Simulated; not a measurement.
# Rb2Tl2Ag2, PBE: a self-consistent calculation at fixed positions

Program: an electronic-structure code (development build), plane waves with its own PAW datasets. The cell is a known structure type with other elements put in, at an estimated volume. It was generated, and needn't be a real material.

## Input

Lengths are in Å, energies in eV and positions fractional. Keys for the starting density, mixing and convergence are left out.

```yaml
crystal:
  lattice:
    - [4.849281, 0.0, 0.0]
    - [-2.42464, 4.199605, 0.0]
    - [0.0, 0.0, 9.051844]
  atoms:
    - { symbol: Rb, position: [0.3333, 0.6667, 0.25] }
    - { symbol: Rb, position: [0.6666, 0.3333, 0.75] }
    - { symbol: Tl, position: [0.0, 0.0, 0.0] }
    - { symbol: Tl, position: [0.0, 0.0, 0.5] }
    - { symbol: Ag, position: [0.3333, 0.6667, 0.75] }
    - { symbol: Ag, position: [0.6666, 0.3333, 0.25] }
kpoints:
  mp_grid: { grid: [4, 4, 2], shift: [0.0, 0.0, 0.0] }
magnetization:
  spin_polarized: false
scf:
  occupations: { method: methfessel_paxton, width: 0.015 }
  lower_state_search: "off"
hamiltonian:
  pseudopotentials: { kind: paw }
  xc: pbe
basis:
  ecutwfc: 420
```

## Result

- Free energy: -44600.7642 eV per cell, -7433.4607 eV per atom (its zero depends on the PAW datasets)
- Energy extrapolated to zero smearing: -44600.7639 eV per cell
- Valence electrons: 82
- k-points at the start of the run: 14
- Spin: not polarised

Electrons near each atom are the smooth valence density's integral over a sphere (radii in Å: Rb 1.40, Tl 1.40, Ag 1.40). The spheres may overlap, only waves up to 11 Å⁻¹ are summed, and the values aren't ionic charges.

| Atom | Electrons |
|---|---|
| Rb 1 | 7.60 |
| Rb 2 | 7.60 |
| Tl 3 | 11.20 |
| Tl 4 | 11.20 |
| Ag 5 | 18.04 |
| Ag 6 | 18.04 |

Long-wave Fourier components of the smooth valence density, as its integral over the cell times exp(-iG·r), in electrons:

| h k l | d, Å | Re | Im |
|---|---|---|---|
| 0 0 2 | 4.526 | -24.4 | 0.00 |
| 0 1 0 | 4.200 | -2.81 | 0.00 |
| 1 -1 0 | 4.200 | -2.82 | -0.01 |
| 1 0 0 | 4.200 | -2.82 | -0.01 |
| 0 1 1 | 3.810 | -16.1 | 0.00 |
| 0 1 -1 | 3.810 | 16.1 | 0.00 |
| 1 -1 1 | 3.810 | -16.1 | -0.01 |
| 1 -1 -1 | 3.810 | 16.1 | 0.01 |
| 1 0 1 | 3.810 | 16.1 | 0.01 |
| 1 0 -1 | 3.810 | -16.1 | -0.01 |
| 0 1 2 | 3.079 | 31.3 | 0.00 |
| 0 1 -2 | 3.079 | 31.3 | 0.00 |
| 1 0 2 | 3.079 | 31.3 | 0.01 |
| 1 0 -2 | 3.079 | 31.3 | 0.01 |

This state isn't known to be the ground state.
